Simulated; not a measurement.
# N2Ag2O2C2, RPBE with spin-orbit coupling: a self-consistent calculation at fixed positions

Program: an electronic-structure code (development build), plane waves with its own PAW datasets. The cell is strained, with displaced atoms. It was generated, and needn't be a real material.

## Input

Lengths are in Å, energies in eV and positions fractional. Keys for the starting density, mixing and convergence are left out.

```yaml
crystal:
  lattice:
    - [5.544662, 0.000216, -0.045534]
    - [0.000251, 6.503261, -0.152133]
    - [-0.02842, -0.081558, 3.608496]
  atoms:
    - { symbol: "N", position: [0.78465, 0.253819, 0.219264] }
    - { symbol: "N", position: [0.203206, 0.75091, 0.785108] }
    - { symbol: Ag, position: [0.014272, 0.001457, 0.010453] }
    - { symbol: Ag, position: [0.996286, 0.504193, 0.987556] }
    - { symbol: O, position: [0.380449, 0.253705, 0.437025] }
    - { symbol: O, position: [0.617084, 0.754249, 0.550745] }
    - { symbol: C, position: [0.583841, 0.25669, 0.323229] }
    - { symbol: C, position: [0.416474, 0.752627, 0.656699] }
kpoints:
  mp_grid: { grid: [3, 3, 5], shift: [0.0, 0.5, 0.0] }
magnetization:
  noncollinear: true
  spin_orbit: true
scf:
  occupations: { method: fermi_dirac }
hamiltonian:
  pseudopotentials: { kind: paw_fr }
  xc: rpbe
basis:
  ecutwfc: 420
```

## Result

- Free energy: -17613.1680 eV per cell, -2201.6460 eV per atom (its zero depends on the PAW datasets)
- Energy extrapolated to zero smearing: -17613.1680 eV per cell
- Valence electrons: 68
- k-points at the start of the run: 23
- Spin: spinor wavefunctions, with every site's spin moment under 0.01 μB

Electrons near each atom are the smooth valence density's integral over a sphere (radii in Å: N 1.02, Ag 1.40, O 0.95, C 1.06). The spheres may overlap, only waves up to 11 Å⁻¹ are summed, and the values aren't ionic charges.

| Atom | Electrons |
|---|---|
| N 1 | 5.42 |
| N 2 | 5.25 |
| Ag 3 | 18.02 |
| Ag 4 | 17.96 |
| O 5 | 5.96 |
| O 6 | 5.99 |
| C 7 | 5.60 |
| C 8 | 5.36 |

Long-wave Fourier components of the smooth valence density, as its integral over the cell times exp(-iG·r), in electrons:

| h k l | d, Å | Re | Im |
|---|---|---|---|
| 0 1 0 | 6.498 | -0.14 | 0.27 |
| 1 0 0 | 5.544 | 21.8 | -1.09 |
| 1 -1 0 | 4.219 | -3.87 | -2.29 |
| 1 1 0 | 4.217 | 3.82 | -1.18 |
| 0 0 1 | 3.605 | 18.2 | -0.38 |
| 0 2 0 | 3.249 | 5.54 | 0.01 |
| 0 1 -1 | 3.216 | 14.2 | 1.58 |
| 0 1 1 | 3.093 | -13.8 | -1.58 |
| 1 0 -1 | 3.045 | 27.5 | -1.59 |
| 1 0 1 | 3.000 | 39.5 | -0.08 |
| 1 -2 0 | 2.804 | 32.2 | 0.47 |
| 1 2 0 | 2.803 | 31.8 | -2.15 |
| 1 1 -1 | 2.799 | 2.30 | 0.87 |
| 2 0 0 | 2.772 | 20.5 | -1.98 |

This state isn't known to be the ground state.
